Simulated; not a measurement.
# Ba3Bi3Na3, PBE: a self-consistent calculation at fixed positions

Program: an electronic-structure code (development build), plane waves with its own PAW datasets. The cell is strained, with displaced atoms. It was generated, and needn't be a real material.

## Input

Lengths are in Å, energies in eV and positions fractional. Keys for the starting density, mixing and convergence are left out.

```yaml
crystal:
  lattice:
    - [4.304553, 7.480542, -0.042866]
    - [-4.372144, 7.519566, 0.048042]
    - [-0.053871, 0.001771, 5.132738]
  atoms:
    - { symbol: Ba, position: [0.414195, 0.562242, 0.015589] }
    - { symbol: Ba, position: [0.588048, 0.013256, 0.04619] }
    - { symbol: Ba, position: [0.977462, 0.417857, 0.017811] }
    - { symbol: Bi, position: [0.969409, 0.99806, 0.032584] }
    - { symbol: Na, position: [0.254255, 0.99254, 0.472333] }
    - { symbol: Na, position: [0.968918, 0.795774, 0.53043] }
    - { symbol: Na, position: [0.775863, 0.231855, 0.545905] }
    - { symbol: Bi, position: [0.667747, 0.682972, 0.466679] }
    - { symbol: Bi, position: [0.328176, 0.331969, 0.457194] }
kpoints:
  mp_grid: { grid: [3, 3, 4], shift: [0.0, 0.5, 0.5] }
magnetization:
  spin_polarized: false
scf:
  occupations: { method: fermi_dirac }
  lower_state_search: "off"
hamiltonian:
  pseudopotentials: { kind: paw }
  xc: pbe
basis:
  ecutwfc: 420
```

## Result

- Free energy: -59503.8753 eV per cell, -6611.5417 eV per atom (its zero depends on the PAW datasets)
- Energy extrapolated to zero smearing: -59503.8745 eV per cell
- Valence electrons: 102
- k-points at the start of the run: 18
- Spin: not polarised

Electrons near each atom are the smooth valence density's integral over a sphere (radii in Å: Ba 1.40, Bi 1.40, Na 1.40). The spheres may overlap, only waves up to 11 Å⁻¹ are summed, and the values aren't ionic charges.

| Atom | Electrons |
|---|---|
| Ba 1 | 7.35 |
| Ba 2 | 7.40 |
| Ba 3 | 7.35 |
| Bi 4 | 12.98 |
| Na 5 | 8.26 |
| Na 6 | 8.30 |
| Na 7 | 8.29 |
| Bi 8 | 12.96 |
| Bi 9 | 12.97 |

Long-wave Fourier components of the smooth valence density, as the integral over the cell of the density times exp(-iG·r), in electrons:

| h k l | d, Å | Re | Im |
|---|---|---|---|
| 0 1 0 | 7.539 | 6.57 | -0.74 |
| 1 1 0 | 7.500 | 2.33 | 3.90 |
| 1 0 0 | 7.480 | 3.69 | 5.20 |
| 0 0 1 | 5.132 | -15.3 | -9.03 |
| 1 2 0 | 4.349 | 18.9 | -1.32 |
| 1 -1 0 | 4.338 | 21.4 | 0.32 |
| 2 1 0 | 4.315 | 18.9 | 5.82 |
| 0 1 1 | 4.279 | 5.43 | -2.83 |
| 1 0 -1 | 4.267 | 11.7 | -1.66 |
| 1 1 1 | 4.236 | 10.0 | 7.02 |
| 1 1 -1 | 4.234 | 11.8 | -1.31 |
| 0 1 -1 | 4.206 | 4.99 | -0.72 |
| 1 0 1 | 4.197 | 5.24 | 4.86 |
| 0 2 0 | 3.769 | 3.00 | 4.22 |

This state isn't known to be the ground state.
